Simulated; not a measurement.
# Pd4S8, PBE: a self-consistent calculation at fixed positions

Program: an electronic-structure code (development build), plane waves with its own PAW datasets. The cell is a known structure type with other elements put in, then strained and with its atoms displaced. It was generated, and needn't be a real material.

## Input

Lengths are in Å, energies in eV and positions fractional. Keys for the starting density, mixing and convergence are left out.

```yaml
crystal:
  lattice:
    - [5.383179, -0.303115, 0.135213]
    - [-0.307355, 5.34325, -0.063866]
    - [0.181309, -0.084457, 6.708129]
  atoms:
    - { symbol: Pd, position: [0.01213, 0.00903, 0.978022] }
    - { symbol: Pd, position: [0.55892, 0.001801, 0.513194] }
    - { symbol: Pd, position: [0.407694, 0.472131, 0.006169] }
    - { symbol: Pd, position: [0.986963, 0.493699, 0.498096] }
    - { symbol: S, position: [0.407136, 0.363973, 0.408268] }
    - { symbol: S, position: [0.126289, 0.641334, 0.910341] }
    - { symbol: S, position: [0.908091, 0.125758, 0.607801] }
    - { symbol: S, position: [0.62469, 0.926634, 0.115494] }
    - { symbol: S, position: [0.603405, 0.578933, 0.586368] }
    - { symbol: S, position: [0.880043, 0.358419, 0.071579] }
    - { symbol: S, position: [0.076774, 0.873265, 0.418799] }
    - { symbol: S, position: [0.385971, 0.104924, 0.904798] }
kpoints:
  mp_grid: { grid: [4, 4, 3], shift: [0.5, 0.5, 0.5] }
magnetization:
  spin_polarized: false
scf:
  occupations: { method: fermi_dirac }
  lower_state_search: "off"
hamiltonian:
  pseudopotentials: { kind: paw }
  xc: pbe
basis:
  ecutwfc: 420
```

## Result

- Free energy: -35103.8590 eV per cell, -2925.3216 eV per atom (its zero depends on the PAW datasets)
- Energy extrapolated to zero smearing: -35103.7854 eV per cell
- Valence electrons: 120
- k-points at the start of the run: 24
- Spin: not polarised

Electrons near each atom are the smooth valence density's integral over a sphere (radii in Å: Pd 1.40, S 1.32). The spheres may overlap, only waves up to 11 Å⁻¹ are summed, and the values aren't ionic charges.

| Atom | Electrons |
|---|---|
| Pd 1 | 18.23 |
| Pd 2 | 17.73 |
| Pd 3 | 17.96 |
| Pd 4 | 17.98 |
| S 5 | 5.73 |
| S 6 | 6.07 |
| S 7 | 6.08 |
| S 8 | 5.45 |
| S 9 | 5.84 |
| S 10 | 5.58 |
| S 11 | 5.67 |
| S 12 | 6.02 |

Long-wave Fourier components of the smooth valence density, as its integral over the cell times exp(-iG·r), in electrons:

| h k l | d, Å | Re | Im |
|---|---|---|---|
| 0 0 1 | 6.700 | -0.20 | 3.30 |
| 1 0 0 | 5.352 | 3.77 | -2.06 |
| 0 1 0 | 5.317 | 1.52 | -6.35 |
| 1 0 1 | 4.288 | 2.21 | -13.5 |
| 0 1 -1 | 4.206 | 1.36 | -5.78 |
| 0 1 1 | 4.124 | 1.54 | 0.17 |
| 1 0 -1 | 4.083 | 0.61 | -17.2 |
| 1 -1 0 | 4.004 | -0.52 | 8.02 |
| 1 1 0 | 3.576 | -0.32 | 12.0 |
| 1 -1 1 | 3.520 | 36.6 | 2.45 |
| 1 -1 -1 | 3.360 | 35.4 | 1.63 |
| 0 0 2 | 3.350 | 58.9 | 0.59 |
| 1 1 1 | 3.181 | 36.0 | 5.19 |
| 1 1 -1 | 3.129 | 32.5 | 1.98 |

This state isn't known to be the ground state.
